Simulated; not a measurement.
# Tb2Zn6, PBE: a self-consistent calculation at fixed positions

Program: an electronic-structure code (development build), plane waves with its own PAW datasets. The cell is a known structure type with other elements put in, then strained and with its atoms displaced. It was generated, and needn't be a real material.

## Input

Lengths are in Å, energies in eV and positions fractional. Keys for the starting density, mixing and convergence are left out.

```yaml
crystal:
  lattice:
    - [5.811437, -0.035994, 0.005984]
    - [-2.93689, 5.028589, 0.012509]
    - [0.004475, 0.013387, 4.360801]
  atoms:
    - { symbol: Tb, position: [0.332379, 0.657103, 0.26412] }
    - { symbol: Tb, position: [0.678525, 0.35919, 0.751275] }
    - { symbol: Zn, position: [0.823613, 0.643766, 0.275917] }
    - { symbol: Zn, position: [0.153464, 0.821473, 0.766528] }
    - { symbol: Zn, position: [0.33731, 0.170404, 0.242223] }
    - { symbol: Zn, position: [0.190267, 0.366031, 0.755794] }
    - { symbol: Zn, position: [0.817507, 0.138501, 0.250358] }
    - { symbol: Zn, position: [0.659515, 0.816658, 0.761886] }
kpoints:
  mp_grid: { grid: [4, 4, 4], shift: [0.0, 0.5, 0.0] }
magnetization:
  spin_polarized: false
scf:
  occupations: { method: fermi_dirac }
  lower_state_search: "off"
hamiltonian:
  pseudopotentials: { kind: paw }
  xc: pbe
basis:
  ecutwfc: 420
```

## Result

- Free energy: -39791.4805 eV per cell, -4973.9351 eV per atom (its zero depends on the PAW datasets)
- Energy extrapolated to zero smearing: -39790.7044 eV per cell
- Valence electrons: 110
- k-points at the start of the run: 32
- Spin: not polarised

Electrons near each atom are the smooth valence density's integral over a sphere (radii in Å: Tb 1.40, Zn 1.40). The spheres may overlap, only waves up to 11 Å⁻¹ are summed, and the values aren't ionic charges.

| Atom | Electrons |
|---|---|
| Tb 1 | 17.25 |
| Tb 2 | 17.24 |
| Zn 3 | 11.58 |
| Zn 4 | 11.45 |
| Zn 5 | 11.41 |
| Zn 6 | 11.53 |
| Zn 7 | 11.37 |
| Zn 8 | 11.52 |

Long-wave Fourier components of the smooth valence density, as its integral over the cell times exp(-iG·r), in electrons:

| h k l | d, Å | Re | Im |
|---|---|---|---|
| 1 -1 0 | 5.054 | -3.24 | -0.35 |
| 0 1 0 | 5.010 | -11.4 | 3.17 |
| 1 0 0 | 5.000 | -6.85 | 0.96 |
| 0 0 1 | 4.361 | -0.21 | 0.11 |
| 1 -1 -1 | 3.304 | -7.08 | -0.68 |
| 1 -1 1 | 3.300 | 7.30 | 0.43 |
| 0 1 1 | 3.299 | 4.99 | -5.41 |
| 1 0 1 | 3.295 | -5.71 | 0.19 |
| 0 1 -1 | 3.279 | -0.75 | 2.79 |
| 1 0 -1 | 3.279 | 5.48 | -2.46 |
| 1 -2 0 | 2.912 | 6.33 | 2.72 |
| 2 -1 0 | 2.905 | 6.06 | -1.94 |
| 1 1 0 | 2.880 | 6.03 | 1.99 |
| 2 -2 0 | 2.527 | -37.0 | 0.84 |

This state isn't known to be the ground state.
